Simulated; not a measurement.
# S6Be6O24, r2SCAN: a self-consistent calculation at fixed positions

Program: an electronic-structure code (development build), plane waves with its own PAW datasets. The cell is a slab in vacuum. It was generated, and needn't be a real material.

## Input

Lengths are in Å, energies in eV and positions fractional. Keys for the starting density, mixing and convergence are left out.

```yaml
crystal:
  lattice:
    - [4.532022, 0.0, 0.0]
    - [-2.255354, 4.121344, 0.0]
    - [0.0, 0.0, 39.44096853]
  atoms:
    - { symbol: S, position: [0.246737, 0.701333, 0.28267024] }
    - { symbol: S, position: [0.520337, 0.32613, 0.38113203] }
    - { symbol: S, position: [0.862851, 0.964867, 0.48193663] }
    - { symbol: S, position: [0.14763, 0.592143, 0.57972425] }
    - { symbol: S, position: [0.534375, 0.275241, 0.68041417] }
    - { symbol: S, position: [0.799588, 0.891875, 0.78448805] }
    - { symbol: Be, position: [0.908268, 0.032382, 0.25774965] }
    - { symbol: Be, position: [0.240989, 0.691913, 0.35358275] }
    - { symbol: Be, position: [0.547086, 0.276576, 0.45765008] }
    - { symbol: Be, position: [0.832835, 0.926483, 0.55592756] }
    - { symbol: Be, position: [0.142647, 0.559244, 0.65326054] }
    - { symbol: Be, position: [0.473491, 0.199065, 0.75710834] }
    - { symbol: O, position: [0.783353, 0.0563, 0.21551195] }
    - { symbol: O, position: [0.128053, 0.70237, 0.31538516] }
    - { symbol: O, position: [0.421398, 0.355577, 0.41641749] }
    - { symbol: O, position: [0.734008, 0.955619, 0.51550103] }
    - { symbol: O, position: [0.979182, 0.569504, 0.61578464] }
    - { symbol: O, position: [0.325061, 0.17426, 0.71627059] }
    - { symbol: O, position: [0.639951, 0.989993, 0.27882754] }
    - { symbol: O, position: [0.928855, 0.602506, 0.38305051] }
    - { symbol: O, position: [0.23446, 0.239596, 0.4802254] }
    - { symbol: O, position: [0.570573, 0.88346, 0.58039679] }
    - { symbol: O, position: [0.850057, 0.474554, 0.67717356] }
    - { symbol: O, position: [0.157303, 0.121988, 0.7808141] }
    - { symbol: O, position: [0.231449, 0.379887, 0.26779505] }
    - { symbol: O, position: [0.526363, 0.036957, 0.37163301] }
    - { symbol: O, position: [0.851892, 0.655756, 0.47220251] }
    - { symbol: O, position: [0.114381, 0.286328, 0.5695314] }
    - { symbol: O, position: [0.456708, 0.904368, 0.6724945] }
    - { symbol: O, position: [0.725425, 0.53494, 0.77173941] }
    - { symbol: O, position: [0.052571, 0.805087, 0.25541012] }
    - { symbol: O, position: [0.372076, 0.424679, 0.35098436] }
    - { symbol: O, position: [0.659155, 0.02316, 0.45590444] }
    - { symbol: O, position: [0.018905, 0.691309, 0.55366421] }
    - { symbol: O, position: [0.319872, 0.322663, 0.65607355] }
    - { symbol: O, position: [0.606614, 0.958466, 0.75650052] }
kpoints:
  mp_grid: { grid: [5, 5, 1], shift: [0.5, 0.5, 0.0] }
magnetization:
  spin_polarized: false
scf:
  occupations: { method: methfessel_paxton, width: 0.0514 }
  lower_state_search: "off"
hamiltonian:
  pseudopotentials: { kind: paw }
  xc: r2scan
efield:
  axis: 3
  dipole_correction: true
basis:
  ecutwfc: 500
```

## Result

- Free energy: -19632.5458 eV per cell, -545.3485 eV per atom (its zero depends on the PAW datasets)
- Energy extrapolated to zero smearing: -19632.5413 eV per cell
- Valence electrons: 192
- k-points at the start of the run: 13
- Spin: not polarised

Electrons near each atom are the smooth valence density's integral over a sphere (radii in Å: S 1.32, Be 1.31, O 0.95). The spheres may overlap, only waves up to 11 Å⁻¹ are summed, and the values aren't ionic charges.

| Atom | Electrons |
|---|---|
| S 1 | 8.76 |
| S 2 | 9.26 |
| S 3 | 9.87 |
| S 4 | 9.52 |
| S 5 | 10.01 |
| S 6 | 8.01 |
| Be 7 | 5.56 |
| Be 8 | 4.06 |
| Be 9 | 4.09 |
| Be 10 | 4.65 |
| Be 11 | 4.24 |
| Be 12 | 4.95 |
| O 13 | 5.23 |
| O 14 | 6.13 |
| O 15 | 5.94 |
| O 16 | 6.07 |
| O 17 | 5.83 |
| O 18 | 5.77 |
| O 19 | 5.90 |
| O 20 | 5.79 |
| O 21 | 5.93 |
| O 22 | 5.81 |
| O 23 | 6.35 |
| O 24 | 6.04 |
| O 25 | 5.83 |
| O 26 | 6.08 |
| O 27 | 6.00 |
| O 28 | 6.10 |
| O 29 | 5.83 |
| O 30 | 5.87 |
| O 31 | 5.88 |
| O 32 | 5.92 |
| O 33 | 6.05 |
| O 34 | 6.17 |
| O 35 | 6.06 |
| O 36 | 5.98 |

Long-wave Fourier components of the smooth valence density, as its integral over the cell times exp(-iG·r), in electrons:

| h k l | d, Å | Re | Im |
|---|---|---|---|
| 0 0 1 | 39.441 | -96.6 | 6.27 |
| 0 0 2 | 19.721 | -29.6 | 4.00 |
| 0 0 3 | 13.147 | 18.3 | -3.37 |
| 0 0 4 | 9.860 | 25.4 | -8.02 |
| 0 0 5 | 7.888 | -0.15 | -1.14 |
| 0 0 6 | 6.574 | -15.1 | 10.5 |
| 0 0 7 | 5.634 | -10.4 | 9.07 |
| 0 0 8 | 4.930 | 7.28 | -12.6 |
| 0 0 9 | 4.382 | 15.7 | -31.9 |
| 0 1 0 | 4.121 | 6.96 | -1.33 |
| 0 1 1 | 4.099 | 12.5 | 0.17 |
| 0 1 -1 | 4.099 | -4.01 | -0.87 |
| 0 1 2 | 4.034 | -4.00 | 3.20 |
| 0 1 -2 | 4.034 | -5.99 | 2.13 |

This state isn't known to be the ground state.
